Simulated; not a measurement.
# Mo4B2, PBEsol with spin-orbit coupling: a self-consistent calculation at fixed positions

Program: an electronic-structure code (development build), plane waves with its own PAW datasets. The cell is strained, with displaced atoms. It was generated, and needn't be a real material.

## Input

Lengths are in Å, energies in eV and positions fractional. Keys for the starting density, mixing and convergence are left out.

```yaml
crystal:
  lattice:
    - [-2.746746, 2.817049, 2.357174]
    - [2.816319, -2.872297, 2.503277]
    - [2.588851, 2.714402, -2.421842]
  atoms:
    - { symbol: Mo, position: [0.640793, 0.141429, 0.823989], spin: 2, spin_axis: [0.57982, 0.60794, -0.54242] }
    - { symbol: Mo, position: [0.217297, 0.365159, 0.506336], spin: 2, spin_axis: [0.57982, 0.60794, -0.54242] }
    - { symbol: Mo, position: [0.342928, 0.828313, 0.144102], spin: 2, spin_axis: [0.57982, 0.60794, -0.54242] }
    - { symbol: Mo, position: [0.843401, 0.665826, 0.510138], spin: 2, spin_axis: [0.57982, 0.60794, -0.54242] }
    - { symbol: B, position: [0.236844, 0.250031, 0.995695] }
    - { symbol: B, position: [0.736716, 0.764172, 0.983717] }
kpoints:
  mp_grid: { grid: [5, 5, 5], shift: [0.5, 0.5, 0.0] }
magnetization:
  noncollinear: true
  spin_orbit: true
scf:
  occupations: { method: methfessel_paxton, width: 0.0286 }
hamiltonian:
  pseudopotentials: { kind: paw_fr }
  xc: pbesol
basis:
  ecutwfc: 420
```

## Result

- Free energy: -19900.9121 eV per cell, -3316.8187 eV per atom (its zero depends on the PAW datasets)
- Energy extrapolated to zero smearing: -19900.9120 eV per cell
- Valence electrons: 62
- k-points at the start of the run: 125
- Spin: spinor wavefunctions, with every site's spin moment under 0.01 μB

Electrons near each atom are the smooth valence density's integral over a sphere (radii in Å: Mo 1.40, B 1.15). The spheres may overlap, only waves up to 11 Å⁻¹ are summed, and the values aren't ionic charges.

| Atom | Electrons |
|---|---|
| Mo 1 | 13.03 |
| Mo 2 | 13.14 |
| Mo 3 | 13.06 |
| Mo 4 | 13.02 |
| B 5 | 3.06 |
| B 6 | 3.15 |

Long-wave Fourier components of the smooth valence density, as the integral over the cell of the density times exp(-iG·r), in electrons:

| h k l | d, Å | Re | Im |
|---|---|---|---|
| 1 -1 0 | 3.975 | -5.60 | 0.42 |
| 0 0 1 | 3.754 | -5.17 | 2.25 |
| 0 1 -1 | 3.688 | 3.87 | -0.49 |
| 0 1 0 | 3.663 | -0.45 | 2.05 |
| 1 0 0 | 3.609 | -3.97 | -1.91 |
| 1 0 -1 | 3.561 | -0.05 | 0.62 |
| 1 -1 1 | 2.762 | -11.7 | 1.15 |
| 1 -1 -1 | 2.698 | -12.8 | 1.58 |
| 1 1 -1 | 2.429 | 20.9 | -2.14 |
| 1 -2 1 | 2.266 | 15.7 | -0.65 |
| 1 -2 0 | 2.243 | -15.7 | 0.71 |
| 2 -1 0 | 2.206 | 16.0 | -2.81 |
| 2 -1 -1 | 2.178 | -12.7 | 2.55 |
| 0 1 -2 | 2.160 | -15.4 | 0.94 |

This state isn't known to be the ground state.
